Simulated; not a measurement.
# Ga2Mo6, PBE: a self-consistent calculation at fixed positions

Program: an electronic-structure code (development build), plane waves with its own PAW datasets. The cell matches entry 4003988 of the Crystallography Open Database, at 1.029 times its volume per atom.

## Input

Lengths are in Å, energies in eV and positions fractional. Keys for the starting density, mixing and convergence are left out.

```yaml
crystal:
  lattice:
    - [4.98643096, 0.0, 0.0]
    - [0.0, 4.98643096, 0.0]
    - [0.0, 0.0, 4.98643096]
  atoms:
    - { symbol: Ga, position: [0.0, 0.0, 0.0] }
    - { symbol: Ga, position: [0.5, 0.5, 0.5] }
    - { symbol: Mo, position: [0.25, 0.0, 0.5] }
    - { symbol: Mo, position: [0.5, 0.75, 0.0] }
    - { symbol: Mo, position: [0.75, 0.0, 0.5] }
    - { symbol: Mo, position: [0.5, 0.25, 0.0] }
    - { symbol: Mo, position: [0.0, 0.5, 0.75] }
    - { symbol: Mo, position: [0.0, 0.5, 0.25] }
kpoints:
  mp_grid: { grid: [4, 4, 4], shift: [0.0, 0.0, 0.0] }
magnetization:
  spin_polarized: true
scf:
  occupations: { method: cold, width: 0.1399 }
hamiltonian:
  pseudopotentials: { kind: paw }
  xc: pbe
basis:
  ecutwfc: 420
```

## Result

- Free energy: -37303.3267 eV per cell, -4662.9158 eV per atom (its zero depends on the PAW datasets)
- Energy extrapolated to zero smearing: -37303.3247 eV per cell
- Valence electrons: 110
- k-points at the start of the run: 10
- Spin: collinear, with every site's spin moment under 0.01 μB

Electrons near each atom are the smooth valence density's integral over a sphere (radii in Å: Ga 1.40, Mo 1.40). The spheres may overlap, only waves up to 11 Å⁻¹ are summed, and the values aren't ionic charges.

| Atom | Electrons |
|---|---|
| Ga 1 | 12.54 |
| Ga 2 | 12.54 |
| Mo 3 | 12.77 |
| Mo 4 | 12.77 |
| Mo 5 | 12.77 |
| Mo 6 | 12.77 |
| Mo 7 | 12.77 |
| Mo 8 | 12.77 |

Long-wave Fourier components of the smooth valence density, as its integral over the cell times exp(-iG·r), in electrons:

| h k l | d, Å | Re | Im |
|---|---|---|---|
| 0 1 1 | 3.526 | 1.79 | 0.00 |
| 0 1 -1 | 3.526 | 1.79 | 0.00 |
| 1 0 1 | 3.526 | 1.79 | 0.00 |
| 1 0 -1 | 3.526 | 1.79 | 0.00 |
| 1 1 0 | 3.526 | 1.79 | 0.00 |
| 1 -1 0 | 3.526 | 1.79 | 0.00 |
| 0 0 2 | 2.493 | 28.6 | 0.00 |
| 0 2 0 | 2.493 | 28.6 | 0.00 |
| 2 0 0 | 2.493 | 28.6 | 0.00 |
| 0 1 2 | 2.230 | 20.7 | 0.00 |
| 0 1 -2 | 2.230 | 20.7 | 0.00 |
| 0 2 1 | 2.230 | -20.7 | 0.00 |
| 0 2 -1 | 2.230 | -20.7 | 0.00 |
| 1 0 2 | 2.230 | -20.7 | 0.00 |

This state isn't known to be the ground state.
